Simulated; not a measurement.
# Si6Ge3Rb2, revPBE: a self-consistent calculation at fixed positions

Program: an electronic-structure code (development build), plane waves with its own PAW datasets. The cell is a known structure type with other elements put in, then strained and with its atoms displaced. It was generated, and needn't be a real material.

## Input

Lengths are in Å, energies in eV and positions fractional. Keys for the starting density, mixing and convergence are left out.

```yaml
crystal:
  lattice:
    - [7.88083, -0.185485, 0.018591]
    - [-4.10105, 7.192387, 0.288251]
    - [0.010007, 0.184945, 4.178444]
  atoms:
    - { symbol: Si, position: [0.18732, 0.999512, 0.972683] }
    - { symbol: Si, position: [0.801478, 0.820435, 0.020278] }
    - { symbol: Si, position: [0.990393, 0.177703, 0.987379] }
    - { symbol: Ge, position: [0.394029, 0.992009, 0.535778] }
    - { symbol: Ge, position: [0.628309, 0.634692, 0.486586] }
    - { symbol: Ge, position: [0.979927, 0.364127, 0.48902] }
    - { symbol: Rb, position: [0.33073, 0.687659, 0.973745] }
    - { symbol: Rb, position: [0.671856, 0.343753, 0.993968] }
    - { symbol: Si, position: [0.699502, 0.982733, 0.519694] }
    - { symbol: Si, position: [0.298874, 0.29296, 0.513084] }
    - { symbol: Si, position: [0.025457, 0.732791, 0.508749] }
kpoints:
  mp_grid: { grid: [3, 3, 4], shift: [0.0, 0.5, 0.0] }
magnetization:
  spin_polarized: false
scf:
  occupations: { method: fermi_dirac }
  lower_state_search: "off"
hamiltonian:
  pseudopotentials: { kind: paw }
  xc: revpbe
basis:
  ecutwfc: 420
```

## Result

- Free energy: -23263.8713 eV per cell, -2114.8974 eV per atom (its zero depends on the PAW datasets)
- Energy extrapolated to zero smearing: -23263.7839 eV per cell
- Valence electrons: 84
- k-points at the start of the run: 19
- Spin: not polarised

Electrons near each atom are the smooth valence density's integral over a sphere (radii in Å: Si 1.40, Ge 1.40, Rb 1.40). The spheres may overlap, only waves up to 11 Å⁻¹ are summed, and the values aren't ionic charges.

| Atom | Electrons |
|---|---|
| Si 1 | 3.20 |
| Si 2 | 3.28 |
| Si 3 | 3.18 |
| Ge 4 | 13.03 |
| Ge 5 | 13.01 |
| Ge 6 | 12.84 |
| Rb 7 | 7.58 |
| Rb 8 | 7.57 |
| Si 9 | 3.21 |
| Si 10 | 2.98 |
| Si 11 | 3.05 |

Long-wave Fourier components of the smooth valence density, as its integral over the cell times exp(-iG·r), in electrons:

| h k l | d, Å | Re | Im |
|---|---|---|---|
| 0 1 0 | 7.074 | -3.33 | 1.77 |
| 1 -1 0 | 7.021 | -8.33 | 1.18 |
| 1 0 0 | 6.748 | -6.97 | 2.74 |
| 0 0 1 | 4.167 | -22.1 | 2.75 |
| 1 -2 0 | 4.131 | -7.56 | -21.2 |
| 1 1 0 | 3.965 | -6.39 | -26.1 |
| 2 -1 0 | 3.937 | -6.34 | 23.2 |
| 0 1 1 | 3.734 | 0.57 | 3.19 |
| 1 -1 -1 | 3.641 | 0.78 | 1.10 |
| 1 0 1 | 3.624 | 5.39 | -4.40 |
| 0 2 0 | 3.537 | 0.61 | 2.91 |
| 1 -1 1 | 3.528 | 3.67 | -4.63 |
| 2 -2 0 | 3.510 | 9.42 | 0.03 |
| 1 0 -1 | 3.472 | -0.90 | 0.21 |

This state isn't known to be the ground state.
